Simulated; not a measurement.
# Sc5Sb2Fe, a composed functional: a self-consistent calculation at fixed positions

Program: an electronic-structure code (development build), plane waves with its own PAW datasets. The cell is a crystal's, with a point defect. It was generated, and needn't be a real material.

## Input

Lengths are in Å, energies in eV and positions fractional. Keys for the starting density, mixing and convergence are left out.

```yaml
crystal:
  lattice:
    - [4.055013, 6.822532, -0.065905]
    - [-3.635394, 6.580264, -0.112574]
    - [0.024217, -0.053471, 3.767046]
  atoms:
    - { symbol: Sc, position: [0.757511, 0.011577, 0.013297] }
    - { symbol: Sc, position: [0.995316, 0.240689, 0.003184] }
    - { symbol: Sb, position: [0.331117, 0.336259, 0.007226] }
    - { symbol: Sb, position: [0.670985, 0.661098, 0.999382] }
    - { symbol: Sc, position: [0.605701, 0.396486, 0.500588] }
    - { symbol: Sc, position: [0.394358, 0.997498, 0.487107] }
    - { symbol: Sc, position: [0.003535, 0.613685, 0.495309] }
    - { symbol: Fe, position: [0.998559, 0.004756, 0.505825] }
kpoints:
  mp_grid: { grid: [3, 3, 5], shift: [0.5, 0.5, 0.0] }
magnetization:
  spin_polarized: false
scf:
  occupations: { method: cold, width: 0.0715 }
  lower_state_search: "off"
hamiltonian:
  pseudopotentials: { kind: paw }
  xc: { exchange: { slater: 0.39, b88: 0.61 }, correlation: lyp }
basis:
  ecutwfc: 420
```

## Result

- Free energy: -27843.6917 eV per cell, -3480.4615 eV per atom (its zero depends on the PAW datasets)
- Energy extrapolated to zero smearing: -27843.6906 eV per cell
- Valence electrons: 101
- k-points at the start of the run: 23
- Spin: not polarised

Electrons near each atom are the smooth valence density's integral over a sphere (radii in Å: Sc 1.40, Sb 1.40, Fe 1.40). The spheres may overlap, only waves up to 11 Å⁻¹ are summed, and the values aren't ionic charges.

| Atom | Electrons |
|---|---|
| Sc 1 | 9.62 |
| Sc 2 | 9.65 |
| Sb 3 | 13.32 |
| Sb 4 | 13.35 |
| Sc 5 | 9.50 |
| Sc 6 | 9.46 |
| Sc 7 | 9.46 |
| Fe 8 | 15.57 |

Long-wave Fourier components of the smooth valence density, as its integral over the cell times exp(-iG·r), in electrons:

| h k l | d, Å | Re | Im |
|---|---|---|---|
| 1 0 0 | 6.849 | 6.70 | 10.0 |
| 1 1 0 | 6.689 | -1.15 | -0.08 |
| 0 1 0 | 6.486 | 5.93 | -10.2 |
| 2 1 0 | 3.966 | 18.4 | 11.0 |
| 1 -1 0 | 3.839 | 24.3 | -1.24 |
| 0 0 1 | 3.766 | 0.85 | -1.55 |
| 1 2 0 | 3.755 | 17.1 | -10.8 |
| 2 0 0 | 3.424 | 12.0 | 1.15 |
| 2 2 0 | 3.345 | -2.20 | -0.44 |
| 1 1 -1 | 3.322 | -17.2 | -1.22 |
| 1 0 -1 | 3.303 | -10.2 | 6.24 |
| 1 0 1 | 3.297 | -10.6 | 7.61 |
| 0 1 -1 | 3.293 | -10.9 | -6.93 |
| 1 1 1 | 3.243 | -15.7 | 1.12 |

This state isn't known to be the ground state.
